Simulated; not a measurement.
# Ir2Cr6, revPBE: a self-consistent calculation at fixed positions

Program: an electronic-structure code (development build), plane waves with its own PAW datasets. The cell is strained, with displaced atoms. It was generated, and needn't be a real material.

## Input

Lengths are in Å, energies in eV and positions fractional. Keys for the starting density, mixing and convergence are left out.

```yaml
crystal:
  lattice:
    - [4.834095, 0.003984, -0.033238]
    - [0.003984, 4.802012, 0.024684]
    - [-0.033238, 0.024684, 4.791681]
  atoms:
    - { symbol: Ir, position: [0.9718, 0.005538, 0.984496] }
    - { symbol: Ir, position: [0.485704, 0.483839, 0.483834] }
    - { symbol: Cr, position: [0.264569, 0.028637, 0.519404] }
    - { symbol: Cr, position: [0.479606, 0.751693, 0.010285] }
    - { symbol: Cr, position: [0.729266, 0.001256, 0.493824] }
    - { symbol: Cr, position: [0.496007, 0.23175, 0.003346] }
    - { symbol: Cr, position: [0.010603, 0.462878, 0.765614] }
    - { symbol: Cr, position: [0.023245, 0.505816, 0.232704] }
kpoints:
  mp_grid: { grid: [4, 4, 4], shift: [0.0, 0.0, 0.0] }
magnetization:
  spin_polarized: false
scf:
  occupations: { method: fermi_dirac }
  lower_state_search: "off"
hamiltonian:
  pseudopotentials: { kind: paw }
  xc: revpbe
basis:
  ecutwfc: 420
```

## Result

- Free energy: -44174.9656 eV per cell, -5521.8707 eV per atom (its zero depends on the PAW datasets)
- Energy extrapolated to zero smearing: -44174.7514 eV per cell
- Valence electrons: 118
- k-points at the start of the run: 36
- Spin: not polarised

Electrons near each atom are the smooth valence density's integral over a sphere (radii in Å: Ir 1.40, Cr 1.40). The spheres may overlap, only waves up to 11 Å⁻¹ are summed, and the values aren't ionic charges.

| Atom | Electrons |
|---|---|
| Ir 1 | 16.14 |
| Ir 2 | 16.13 |
| Cr 3 | 13.68 |
| Cr 4 | 13.57 |
| Cr 5 | 13.60 |
| Cr 6 | 13.69 |
| Cr 7 | 13.66 |
| Cr 8 | 13.61 |

Long-wave Fourier components of the smooth valence density, as its integral over the cell times exp(-iG·r), in electrons:

| h k l | d, Å | Re | Im |
|---|---|---|---|
| 1 0 0 | 4.834 | -2.85 | -3.19 |
| 0 1 0 | 4.802 | 1.68 | -6.29 |
| 0 0 1 | 4.791 | 2.52 | -0.07 |
| 1 0 -1 | 3.427 | 5.67 | -1.96 |
| 1 1 0 | 3.410 | -2.33 | 4.15 |
| 0 1 1 | 3.409 | 4.48 | 5.77 |
| 1 -1 0 | 3.404 | -0.69 | 6.24 |
| 1 0 1 | 3.380 | 6.45 | 4.23 |
| 0 1 -1 | 3.374 | -2.15 | -0.76 |
| 1 -1 -1 | 2.797 | -3.57 | 1.82 |
| 1 1 -1 | 2.781 | -2.62 | -0.37 |
| 1 1 1 | 2.775 | 5.63 | -1.11 |
| 1 -1 1 | 2.753 | -3.61 | 2.83 |
| 2 0 0 | 2.417 | 30.4 | 2.51 |

This state isn't known to be the ground state.
